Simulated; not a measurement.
# Ca2NiSe3, PBE: a self-consistent calculation at fixed positions

Program: an electronic-structure code (development build), plane waves with its own PAW datasets. The cell is a known structure type with other elements put in, at an estimated volume. It was generated, and needn't be a real material.

## Input

Lengths are in Å, energies in eV and positions fractional. Keys for the starting density, mixing and convergence are left out.

```yaml
crystal:
  lattice:
    - [0.0, 0.0, 3.834409]
    - [0.0, -4.44622, 0.0]
    - [7.199959, 2.22311, -1.917204]
  atoms:
    - { symbol: Ca, position: [0.65, 0.15, 0.3] }
    - { symbol: Ca, position: [0.35, 0.85, 0.7] }
    - { symbol: Ni, position: [0.0, 0.5, 0.0] }
    - { symbol: Se, position: [0.84, 0.34, 0.68] }
    - { symbol: Se, position: [0.16, 0.66, 0.32] }
    - { symbol: Se, position: [0.0, 0.0, 0.0] }
kpoints:
  mp_grid: { grid: [5, 4, 3], shift: [0.5, 0.0, 0.0] }
magnetization:
  spin_polarized: false
scf:
  occupations: { method: fermi_dirac, width: 0.0136 }
  lower_state_search: "off"
hamiltonian:
  pseudopotentials: { kind: paw }
  xc: pbe
basis:
  ecutwfc: 420
```

## Result

- Free energy: -25887.5215 eV per cell, -4314.5869 eV per atom (its zero depends on the PAW datasets)
- Energy extrapolated to zero smearing: -25887.5197 eV per cell
- Valence electrons: 86
- k-points at the start of the run: 31
- Spin: not polarised

Electrons near each atom are the smooth valence density's integral over a sphere (radii in Å: Ca 1.40, Ni 1.38, Se 1.40). The spheres may overlap, only waves up to 11 Å⁻¹ are summed, and the values aren't ionic charges.

| Atom | Electrons |
|---|---|
| Ca 1 | 8.55 |
| Ca 2 | 8.55 |
| Ni 3 | 18.00 |
| Se 4 | 15.22 |
| Se 5 | 15.22 |
| Se 6 | 15.43 |

Long-wave Fourier components of the smooth valence density, as its integral over the cell times exp(-iG·r), in electrons:

| h k l | d, Å | Re | Im |
|---|---|---|---|
| 0 0 1 | 7.200 | 13.8 | 0.00 |
| 0 1 0 | 4.248 | -8.03 | 0.00 |
| 0 1 -1 | 4.248 | -8.03 | 0.00 |
| 1 0 -1 | 3.705 | 32.5 | 0.00 |
| 1 0 0 | 3.705 | 32.5 | 0.00 |
| 0 0 2 | 3.600 | 0.89 | 0.00 |
| 0 1 1 | 3.262 | 8.86 | 0.00 |
| 0 1 -2 | 3.262 | 8.86 | 0.00 |
| 1 0 1 | 2.996 | 13.5 | 0.00 |
| 1 0 -2 | 2.996 | 13.4 | 0.00 |
| 1 1 -1 | 2.904 | -34.9 | 0.00 |
| 1 -1 0 | 2.904 | -34.9 | 0.00 |
| 1 1 0 | 2.693 | 9.06 | 0.00 |
| 1 1 -2 | 2.693 | 9.06 | 0.00 |

This state isn't known to be the ground state.
